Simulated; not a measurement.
# Ni4F6, r2SCAN: a self-consistent calculation at fixed positions

Program: an electronic-structure code (development build), plane waves with its own PAW datasets. The cell is a known structure type with other elements put in, at an estimated volume. It was generated, and needn't be a real material.

## Input

Lengths are in Å, energies in eV and positions fractional. Keys for the starting density, mixing and convergence are left out.

```yaml
crystal:
  lattice:
    - [4.77720474, 0.0, 0.0]
    - [-2.38860237, 4.13718655, 0.0]
    - [-2.38860237, 1.37906251, 4.34707077]
  atoms:
    - { symbol: Ni, position: [0.35216, 0.64784, 0.05648] }
    - { symbol: Ni, position: [0.14784, 0.85216, 0.44352] }
    - { symbol: Ni, position: [0.64784, 0.35216, 0.94352] }
    - { symbol: Ni, position: [0.85216, 0.14784, 0.55648] }
    - { symbol: F, position: [0.55668, 0.75, 0.75] }
    - { symbol: F, position: [0.25, 0.05668, 0.75] }
    - { symbol: F, position: [0.94332, 0.44332, 0.75] }
    - { symbol: F, position: [0.44332, 0.25, 0.25] }
    - { symbol: F, position: [0.75, 0.94332, 0.25] }
    - { symbol: F, position: [0.05668, 0.55668, 0.25] }
kpoints:
  mp_grid: { grid: [5, 5, 4], shift: [0.0, 0.0, 0.5] }
magnetization:
  spin_polarized: false
scf:
  occupations: { method: cold, width: 0.2495 }
  lower_state_search: "off"
hamiltonian:
  pseudopotentials: { kind: paw }
  xc: r2scan
basis:
  ecutwfc: 500
```

## Result

- Free energy: -28230.8372 eV per cell, -2823.0837 eV per atom (its zero depends on the PAW datasets)
- Energy extrapolated to zero smearing: -28230.8469 eV per cell
- Valence electrons: 114
- k-points at the start of the run: 30
- Spin: not polarised

Electrons near each atom are the smooth valence density's integral over a sphere (radii in Å: Ni 1.38, F 0.96). The spheres may overlap, only waves up to 11 Å⁻¹ are summed, and the values aren't ionic charges.

| Atom | Electrons |
|---|---|
| Ni 1 | 18.63 |
| Ni 2 | 18.63 |
| Ni 3 | 18.63 |
| Ni 4 | 18.63 |
| F 5 | 6.87 |
| F 6 | 6.87 |
| F 7 | 6.87 |
| F 8 | 6.87 |
| F 9 | 6.87 |
| F 10 | 6.87 |

Long-wave Fourier components of the smooth valence density, as its integral over the cell times exp(-iG·r), in electrons:

| h k l | d, Å | Re | Im |
|---|---|---|---|
| 0 1 1 | 3.493 | -19.9 | 0.00 |
| 1 0 -1 | 3.493 | -19.9 | 0.00 |
| 1 -1 0 | 3.493 | -19.9 | 0.00 |
| 0 1 -1 | 2.561 | -39.2 | 0.00 |
| 1 0 1 | 2.561 | -39.2 | 0.00 |
| 1 -1 -2 | 2.561 | -39.2 | 0.00 |
| 1 1 0 | 2.389 | 34.7 | 0.00 |
| 1 -2 -1 | 2.389 | 34.7 | 0.00 |
| 2 -1 -1 | 2.389 | 34.7 | 0.00 |
| 0 0 2 | 2.174 | 8.30 | 0.00 |
| 1 1 1 | 2.093 | 21.2 | 0.00 |
| 1 1 -1 | 2.093 | -21.2 | 0.00 |
| 1 -2 0 | 2.093 | 21.2 | 0.00 |
| 1 -2 -2 | 2.093 | -21.2 | 0.00 |

This state isn't known to be the ground state.
